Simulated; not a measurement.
# Pd2LaAl3H20, r2SCAN: a self-consistent calculation at fixed positions

Program: an electronic-structure code (development build), plane waves with its own PAW datasets. The cell is a stack of two films. It was generated, and needn't be a real material.

## Input

Lengths are in Å, energies in eV and positions fractional. Keys for the starting density, mixing and convergence are left out.

```yaml
crystal:
  lattice:
    - [4.809609, -0.009977, -0.008078]
    - [-0.01135, 5.42516, -0.022498]
    - [-0.055571, -0.136045, 33.06332]
  atoms:
    - { symbol: Pd, position: [0.490524, 0.98065, 0.024326] }
    - { symbol: Pd, position: [0.460044, 0.482829, 0.068087] }
    - { symbol: La, position: [0.487565, 0.99258, 0.11837] }
    - { symbol: Al, position: [0.971952, 0.717462, 0.047961] }
    - { symbol: Al, position: [0.965527, 0.217749, 0.045538] }
    - { symbol: Al, position: [0.950281, 0.492327, 0.116063] }
    - { symbol: H, position: [0.47739, 0.706777, 0.283276] }
    - { symbol: H, position: [0.468495, 0.723354, 0.4498] }
    - { symbol: H, position: [0.40872, 0.760622, 0.618554] }
    - { symbol: H, position: [0.469464, 0.745628, 0.784978] }
    - { symbol: H, position: [0.464541, 0.716814, 0.946991] }
    - { symbol: H, position: [0.97626, 0.730572, 0.203824] }
    - { symbol: H, position: [0.939531, 0.723817, 0.368158] }
    - { symbol: H, position: [0.934457, 0.724422, 0.531033] }
    - { symbol: H, position: [0.932959, 0.699184, 0.697772] }
    - { symbol: H, position: [0.958169, 0.718311, 0.864258] }
    - { symbol: H, position: [0.974211, 0.215181, 0.283548] }
    - { symbol: H, position: [0.947312, 0.206796, 0.446952] }
    - { symbol: H, position: [0.96583, 0.231269, 0.616136] }
    - { symbol: H, position: [0.932592, 0.237712, 0.783045] }
    - { symbol: H, position: [0.943761, 0.246112, 0.947659] }
    - { symbol: H, position: [0.431742, 0.221444, 0.205646] }
    - { symbol: H, position: [0.43442, 0.214497, 0.367229] }
    - { symbol: H, position: [0.441166, 0.200353, 0.533647] }
    - { symbol: H, position: [0.461388, 0.243426, 0.69995] }
    - { symbol: H, position: [0.457688, 0.201438, 0.866381] }
kpoints:
  mp_grid: { grid: [4, 4, 1], shift: [0.0, 0.5, 0.0] }
magnetization:
  spin_polarized: false
scf:
  occupations: { method: fermi_dirac, width: 0.014 }
  lower_state_search: "off"
hamiltonian:
  pseudopotentials: { kind: paw }
  xc: r2scan
basis:
  ecutwfc: 500
```

## Result

- Free energy: -22113.6158 eV per cell, -850.5237 eV per atom (its zero depends on the PAW datasets)
- Energy extrapolated to zero smearing: -22113.6007 eV per cell
- Valence electrons: 76
- k-points at the start of the run: 8
- Spin: not polarised

Electrons near each atom are the smooth valence density's integral over a sphere (radii in Å: Pd 1.40, La 1.40, Al 1.40, H 0.66). The spheres may overlap, only waves up to 11 Å⁻¹ are summed, and the values aren't ionic charges.

| Atom | Electrons |
|---|---|
| Pd 1 | 17.07 |
| Pd 2 | 17.20 |
| La 3 | 8.04 |
| Al 4 | 1.93 |
| Al 5 | 1.89 |
| Al 6 | 1.83 |
| H 7 | 0.39 |
| H 8 | 0.38 |
| H 9 | 0.38 |
| H 10 | 0.38 |
| H 11 | 0.42 |
| H 12 | 0.43 |
| H 13 | 0.38 |
| H 14 | 0.39 |
| H 15 | 0.38 |
| H 16 | 0.39 |
| H 17 | 0.38 |
| H 18 | 0.38 |
| H 19 | 0.38 |
| H 20 | 0.38 |
| H 21 | 0.42 |
| H 22 | 0.46 |
| H 23 | 0.38 |
| H 24 | 0.39 |
| H 25 | 0.39 |
| H 26 | 0.39 |

Long-wave Fourier components of the smooth valence density, as its integral over the cell times exp(-iG·r), in electrons:

| h k l | d, Å | Re | Im |
|---|---|---|---|
| 0 0 1 | 33.062 | 46.3 | -19.4 |
| 0 0 2 | 16.531 | 32.2 | -32.1 |
| 0 0 3 | 11.021 | 15.8 | -35.5 |
| 0 0 4 | 8.266 | 2.51 | -31.0 |
| 0 0 5 | 6.612 | -4.92 | -23.6 |
| 0 0 6 | 5.510 | -7.61 | -15.7 |
| 0 1 0 | 5.425 | 5.83 | 0.42 |
| 0 1 -1 | 5.361 | 5.27 | 0.34 |
| 0 1 1 | 5.346 | 4.72 | 0.56 |
| 0 1 -2 | 5.167 | 5.61 | -0.60 |
| 0 1 2 | 5.142 | 4.68 | 2.23 |
| 0 1 -3 | 4.883 | 5.91 | -2.83 |
| 0 1 3 | 4.851 | 4.98 | 4.49 |
| 1 0 0 | 4.810 | -32.1 | -4.05 |

This state isn't known to be the ground state.
